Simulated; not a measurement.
# CoO3Sr, PBE +U: a self-consistent calculation at fixed positions

Program: an electronic-structure code (development build), plane waves with its own PAW datasets. The cell is a known structure type with other elements put in, at an estimated volume. It was generated, and needn't be a real material.

## Input

Lengths are in Å, energies in eV and positions fractional. Keys for the starting density, mixing and convergence are left out.

```yaml
crystal:
  lattice:
    - [3.76401948, 0.0, 0.0]
    - [0.0, 3.76401948, 0.0]
    - [0.0, 0.0, 3.76401948]
  atoms:
    - { symbol: Co, position: [0.0, 0.0, 0.0], spin: 5.0 }
    - { symbol: O, position: [0.5, 0.0, 0.0] }
    - { symbol: O, position: [0.0, 0.5, 0.0] }
    - { symbol: O, position: [0.0, 0.0, 0.5] }
    - { symbol: Sr, position: [0.5, 0.5, 0.5] }
kpoints:
  mp_grid: { grid: [5, 5, 5], shift: [0.5, 0.5, 0.5] }
magnetization:
  spin_polarized: true
scf:
  occupations: { method: gaussian, width: 0.0154 }
hamiltonian:
  pseudopotentials: { kind: paw }
  xc: pbe
  hubbard:
    projectors: all-electron-ortho-atomic
    sites: [{ species: Co, l: d, u_eff: 6.9 }]
basis:
  ecutwfc: 420
```

## Result

- Free energy: -10369.5292 eV per cell, -2073.9058 eV per atom (its zero depends on the PAW datasets)
- Energy extrapolated to zero smearing: -10369.5288 eV per cell
- Valence electrons: 45
- k-points at the start of the run: 63 (the crystal's symmetry wasn't imposed)
- Spin: collinear
- Total spin moment of the cell: about 1.0 μB

Electrons near each atom are the smooth valence density's integral over a sphere (radii in Å: Co 1.39, O 0.95, Sr 1.40). The spheres may overlap, only waves up to 11 Å⁻¹ are summed, and the values aren't ionic charges. The spin moments are the program's own, from other spheres that don't overlap.

| Atom | Electrons | Spin moment, μB |
|---|---|---|
| Co 1 | 18.02 | 1.96 |
| O 2 | 5.67 | -0.35 |
| O 3 | 5.67 | -0.35 |
| O 4 | 5.67 | -0.35 |
| Sr 5 | 8.14 | 0.01 |

Eigenvalues of the Hubbard occupation matrices (spin up; spin down):

- Co 1 3d: 0.82 0.82 0.99 0.99 1.00; 0.09 0.21 0.21 1.00 1.00

Long-wave Fourier components of the smooth valence density, as its integral over the cell times exp(-iG·r), in electrons:

| h k l | d, Å | Re | Im |
|---|---|---|---|
| 0 0 1 | 3.764 | 12.7 | 0.00 |
| 0 1 0 | 3.764 | 12.7 | 0.00 |
| 1 0 0 | 3.764 | 12.7 | 0.00 |
| 0 1 1 | 2.662 | 11.4 | 0.00 |
| 0 1 -1 | 2.662 | 11.5 | 0.00 |
| 1 0 1 | 2.662 | 11.5 | 0.00 |
| 1 0 -1 | 2.662 | 11.4 | 0.00 |
| 1 1 0 | 2.662 | 11.4 | 0.00 |
| 1 -1 0 | 2.662 | 11.5 | 0.00 |
| 1 1 1 | 2.173 | -2.69 | 0.00 |
| 1 1 -1 | 2.173 | -2.69 | 0.00 |
| 1 -1 1 | 2.173 | -2.62 | 0.00 |
| 1 -1 -1 | 2.173 | -2.69 | 0.00 |
| 0 0 2 | 1.882 | 19.2 | 0.00 |

This state isn't known to be the ground state.
